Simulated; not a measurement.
# Sr2ZnN2, PBE: a self-consistent calculation at fixed positions

Program: an electronic-structure code (development build), plane waves with its own PAW datasets. The cell is strained, with displaced atoms. It was generated, and needn't be a real material.

## Input

Lengths are in Å, energies in eV and positions fractional. Keys for the starting density, mixing and convergence are left out.

```yaml
crystal:
  lattice:
    - [0.027131, 3.985861, 0.08882]
    - [3.938862, 0.027131, 0.025647]
    - [1.939989, 1.857553, -6.568516]
  atoms:
    - { symbol: Sr, position: [0.316409, 0.336772, 0.319044] }
    - { symbol: Sr, position: [0.63695, 0.64557, 0.690074] }
    - { symbol: Zn, position: [0.00243, 0.020375, 0.999418] }
    - { symbol: "N", position: [0.197391, 0.171732, 0.706747] }
    - { symbol: "N", position: [0.878851, 0.879791, 0.268435] }
kpoints:
  mp_grid: { grid: [5, 5, 3], shift: [0.0, 0.5, 0.5] }
magnetization:
  spin_polarized: false
scf:
  occupations: { method: fermi_dirac }
  lower_state_search: "off"
hamiltonian:
  pseudopotentials: { kind: paw }
  xc: pbe
basis:
  ecutwfc: 420
```

## Result

- Free energy: -11177.9720 eV per cell, -2235.5944 eV per atom (its zero depends on the PAW datasets)
- Energy extrapolated to zero smearing: -11177.9714 eV per cell
- Valence electrons: 42
- k-points at the start of the run: 38
- Spin: not polarised

Electrons near each atom are the smooth valence density's integral over a sphere (radii in Å: Sr 1.40, Zn 1.40, N 1.02). The spheres may overlap, only waves up to 11 Å⁻¹ are summed, and the values aren't ionic charges.

| Atom | Electrons |
|---|---|
| Sr 1 | 8.07 |
| Sr 2 | 8.05 |
| Zn 3 | 11.86 |
| N 4 | 4.68 |
| N 5 | 4.75 |

Long-wave Fourier components of the smooth valence density, as the integral over the cell of the density times exp(-iG·r), in electrons:

| h k l | d, Å | Re | Im |
|---|---|---|---|
| 0 0 1 | 6.620 | 2.59 | 0.09 |
| 1 0 0 | 3.862 | 7.57 | -2.17 |
| 0 1 0 | 3.788 | 7.68 | -2.40 |
| 1 0 1 | 3.768 | 8.71 | -1.83 |
| 0 1 1 | 3.762 | 8.50 | -1.77 |
| 0 0 2 | 3.310 | -5.58 | -0.68 |
| 1 0 -1 | 3.025 | 11.3 | 3.51 |
| 0 1 -1 | 2.957 | 11.2 | 1.13 |
| 0 1 2 | 2.920 | 11.2 | -0.98 |
| 1 0 2 | 2.893 | 11.5 | 1.16 |
| 1 1 1 | 2.819 | 22.6 | -1.75 |
| 1 -1 0 | 2.782 | 22.8 | 1.16 |
| 1 1 0 | 2.632 | 2.63 | -0.88 |
| 1 -1 -1 | 2.585 | 2.67 | 0.70 |

This state isn't known to be the ground state.
